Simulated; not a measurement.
# Li4O8Sb4, r2SCAN: a self-consistent calculation at fixed positions

Program: an electronic-structure code (development build), plane waves with its own PAW datasets. The cell is a known structure type with other elements put in, then strained and with its atoms displaced. It was generated, and needn't be a real material.

## Input

Lengths are in Å, energies in eV and positions fractional. Keys for the starting density, mixing and convergence are left out.

```yaml
crystal:
  lattice:
    - [5.684379, -0.065075, 0.047105]
    - [-0.0768, 6.595826, -0.237608]
    - [0.043699, -0.18678, 5.184699]
  atoms:
    - { symbol: Li, position: [0.429719, 0.136843, 0.510904] }
    - { symbol: Li, position: [0.566467, 0.877587, 0.023716] }
    - { symbol: Li, position: [0.068181, 0.638465, 0.006156] }
    - { symbol: Li, position: [0.912407, 0.374652, 0.502303] }
    - { symbol: O, position: [0.077982, 0.097967, 0.368937] }
    - { symbol: O, position: [0.932234, 0.896102, 0.843187] }
    - { symbol: O, position: [0.414978, 0.631308, 0.873452] }
    - { symbol: O, position: [0.558797, 0.389355, 0.34931] }
    - { symbol: Sb, position: [0.080937, 0.120584, 0.000921] }
    - { symbol: Sb, position: [0.916483, 0.858282, 0.484404] }
    - { symbol: Sb, position: [0.40532, 0.630738, 0.509409] }
    - { symbol: Sb, position: [0.565301, 0.366055, 0.999645] }
    - { symbol: O, position: [0.391083, 0.143161, 0.877647] }
    - { symbol: O, position: [0.590815, 0.86004, 0.402] }
    - { symbol: O, position: [0.094738, 0.642014, 0.405134] }
    - { symbol: O, position: [0.923317, 0.379337, 0.895936] }
kpoints:
  mp_grid: { grid: [3, 3, 4], shift: [0.5, 0.5, 0.5] }
magnetization:
  spin_polarized: false
scf:
  occupations: { method: fermi_dirac, width: 0.076 }
  lower_state_search: "off"
hamiltonian:
  pseudopotentials: { kind: paw }
  xc: r2scan
basis:
  ecutwfc: 500
```

## Result

- Free energy: -31356.0140 eV per cell, -1959.7509 eV per atom (its zero depends on the PAW datasets)
- Energy extrapolated to zero smearing: -31355.9824 eV per cell
- Valence electrons: 120
- k-points at the start of the run: 18
- Spin: not polarised

Electrons near each atom are the smooth valence density's integral over a sphere (radii in Å: Li 1.40, O 0.95, Sb 1.40). The spheres may overlap, only waves up to 11 Å⁻¹ are summed, and the values aren't ionic charges.

| Atom | Electrons |
|---|---|
| Li 1 | 3.35 |
| Li 2 | 3.22 |
| Li 3 | 3.33 |
| Li 4 | 3.03 |
| O 5 | 5.87 |
| O 6 | 5.96 |
| O 7 | 5.83 |
| O 8 | 5.93 |
| Sb 9 | 14.15 |
| Sb 10 | 14.45 |
| Sb 11 | 14.16 |
| Sb 12 | 14.10 |
| O 13 | 5.98 |
| O 14 | 5.89 |
| O 15 | 6.01 |
| O 16 | 5.75 |

Long-wave Fourier components of the smooth valence density, as the integral over the cell of the density times exp(-iG·r), in electrons:

| h k l | d, Å | Re | Im |
|---|---|---|---|
| 0 1 0 | 6.582 | 0.44 | 2.09 |
| 1 0 0 | 5.683 | 0.31 | -3.75 |
| 0 0 1 | 5.174 | -0.62 | 0.18 |
| 1 -1 0 | 4.349 | 24.1 | -1.34 |
| 1 1 0 | 4.255 | 23.1 | 2.44 |
| 0 1 -1 | 4.217 | -0.17 | -29.3 |
| 0 1 1 | 3.933 | 0.12 | -29.2 |
| 1 0 1 | 3.856 | 0.95 | -0.98 |
| 1 0 -1 | 3.797 | -2.22 | -0.83 |
| 1 -1 1 | 3.431 | -0.26 | -12.3 |
| 1 1 -1 | 3.344 | 0.12 | -11.4 |
| 0 2 0 | 3.291 | -3.17 | 0.02 |
| 1 -1 -1 | 3.236 | 2.34 | -8.98 |
| 1 1 1 | 3.232 | 1.04 | -12.8 |

This state isn't known to be the ground state.
